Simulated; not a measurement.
# GaMn3, PBE: a self-consistent calculation at fixed positions

Program: an electronic-structure code (development build), plane waves with its own PAW datasets. The cell is a known structure type with other elements put in, at an estimated volume. It was generated, and needn't be a real material.

## Input

Lengths are in Å, energies in eV and positions fractional. Keys for the starting density, mixing and convergence are left out.

```yaml
crystal:
  lattice:
    - [0.0, 2.90551506, 2.90551506]
    - [2.90551506, 0.0, 2.90551506]
    - [2.90551506, 2.90551506, 0.0]
  atoms:
    - { symbol: Ga, position: [0.0, 0.0, 0.0] }
    - { symbol: Mn, position: [0.5, 0.5, 0.5], spin: 4.5, spin_axis: [0.70711, 0.70711, 0.0] }
    - { symbol: Mn, position: [0.25, 0.25, 0.25], spin: -4.5, spin_axis: [0.70711, 0.70711, 0.0] }
    - { symbol: Mn, position: [0.75, 0.75, 0.75], spin: 4.5, spin_axis: [0.70711, 0.70711, 0.0] }
kpoints:
  mp_grid: { grid: [5, 5, 5], shift: [0.0, 0.0, 0.0] }
magnetization:
  noncollinear: true
  spin_orbit: false
scf:
  occupations: { method: fermi_dirac }
hamiltonian:
  pseudopotentials: { kind: paw }
  xc: pbe
basis:
  ecutwfc: 420
```

## Result

- Free energy: -15479.7902 eV per cell, -3869.9476 eV per atom (its zero depends on the PAW datasets)
- Energy extrapolated to zero smearing: -15479.7324 eV per cell
- Valence electrons: 58
- k-points at the start of the run: 10
- Spin: spinor wavefunctions
- Total spin moment of the cell: about (0.0, 0.0, 0.0) μB

Electrons near each atom are the smooth valence density's integral over a sphere (radii in Å: Ga 1.40, Mn 1.40). The spheres may overlap, only waves up to 11 Å⁻¹ are summed, and the values aren't ionic charges. The spin moments are the program's own, under a smooth weight round each atom that overlaps its neighbours', so an atom can show some of a neighbour's spin and they needn't add up to the total.

| Atom | Electrons | Spin moment (x, y, z), μB |
|---|---|---|
| Ga 1 | 12.53 | -0.01, -0.01, -0.02 |
| Mn 2 | 14.69 | 1.15, 1.15, 2.11 |
| Mn 3 | 14.80 | -0.57, -0.57, -1.05 |
| Mn 4 | 14.80 | -0.57, -0.57, -1.04 |

Long-wave Fourier components of the smooth valence density, as the integral over the cell of the density times exp(-iG·r), in electrons:

| h k l | d, Å | Re | Im |
|---|---|---|---|
| 0 1 0 | 3.355 | -1.43 | 0.00 |
| 1 0 0 | 3.355 | -1.43 | 0.00 |
| 0 0 1 | 3.355 | -1.43 | 0.00 |
| 1 1 1 | 3.355 | -1.43 | 0.00 |
| 0 1 1 | 2.905 | -1.30 | 0.00 |
| 1 0 1 | 2.905 | -1.30 | 0.00 |
| 1 1 0 | 2.905 | -1.30 | 0.00 |
| 1 -1 0 | 2.054 | 30.0 | 0.00 |
| 0 1 -1 | 2.054 | 30.0 | 0.00 |
| 1 0 -1 | 2.054 | 30.0 | 0.00 |
| 1 2 1 | 2.054 | 30.0 | 0.00 |
| 2 1 1 | 2.054 | 30.0 | 0.00 |
| 1 1 2 | 2.054 | 30.0 | 0.00 |
| 1 -1 1 | 1.752 | -0.23 | 0.00 |

This state isn't known to be the ground state.
